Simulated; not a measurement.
# Ge2Nb2Nd, PBEsol: a self-consistent calculation at fixed positions

Program: an electronic-structure code (development build), plane waves with its own PAW datasets. The cell is a known structure type with other elements put in, then strained and with its atoms displaced. It was generated, and needn't be a real material.

## Input

Lengths are in Å, energies in eV and positions fractional. Keys for the starting density, mixing and convergence are left out.

```yaml
crystal:
  lattice:
    - [2.119082, 3.62036, -0.053539]
    - [-2.2347, 3.687112, -0.005056]
    - [-0.077591, -0.05414, 6.729754]
  atoms:
    - { symbol: Ge, position: [0.366151, 0.33488, 0.238257] }
    - { symbol: Ge, position: [0.696031, 0.667197, 0.737953] }
    - { symbol: Nb, position: [0.298977, 0.327878, 0.641641] }
    - { symbol: Nb, position: [0.668873, 0.656295, 0.376893] }
    - { symbol: Nd, position: [0.99086, 0.978019, 0.009638] }
kpoints:
  mp_grid: { grid: [5, 5, 3], shift: [0.0, 0.5, 0.0] }
magnetization:
  spin_polarized: false
scf:
  occupations: { method: fermi_dirac }
  lower_state_search: "off"
hamiltonian:
  pseudopotentials: { kind: paw }
  xc: pbesol
basis:
  ecutwfc: 420
```

## Result

- Free energy: -24732.5760 eV per cell, -4946.5152 eV per atom (its zero depends on the PAW datasets)
- Energy extrapolated to zero smearing: -24732.2718 eV per cell
- Valence electrons: 68
- k-points at the start of the run: 38
- Spin: not polarised

Electrons near each atom are the smooth valence density's integral over a sphere (radii in Å: Ge 1.40, Nb 1.40, Nd 1.40). The spheres may overlap, only waves up to 11 Å⁻¹ are summed, and the values aren't ionic charges.

| Atom | Electrons |
|---|---|
| Ge 1 | 13.39 |
| Ge 2 | 13.58 |
| Nb 3 | 11.40 |
| Nb 4 | 11.41 |
| Nd 5 | 11.58 |

Long-wave Fourier components of the smooth valence density, as its integral over the cell times exp(-iG·r), in electrons:

| h k l | d, Å | Re | Im |
|---|---|---|---|
| 0 0 1 | 6.728 | -3.41 | 0.15 |
| 0 1 0 | 3.791 | -11.4 | 0.81 |
| 1 0 0 | 3.688 | -9.16 | 1.96 |
| 1 1 0 | 3.652 | -11.8 | 2.26 |
| 0 0 2 | 3.364 | -14.3 | -3.85 |
| 0 1 1 | 3.319 | 4.29 | -0.78 |
| 0 1 -1 | 3.287 | 20.5 | -0.46 |
| 1 0 -1 | 3.272 | 18.1 | -4.84 |
| 1 1 -1 | 3.232 | 4.08 | 9.75 |
| 1 0 1 | 3.196 | 3.46 | 2.68 |
| 1 1 1 | 3.188 | 21.4 | -1.60 |
| 0 1 2 | 2.531 | 5.05 | 1.94 |
| 1 0 -2 | 2.521 | 23.2 | 0.12 |
| 0 1 -2 | 2.502 | 22.8 | 1.48 |

This state isn't known to be the ground state.
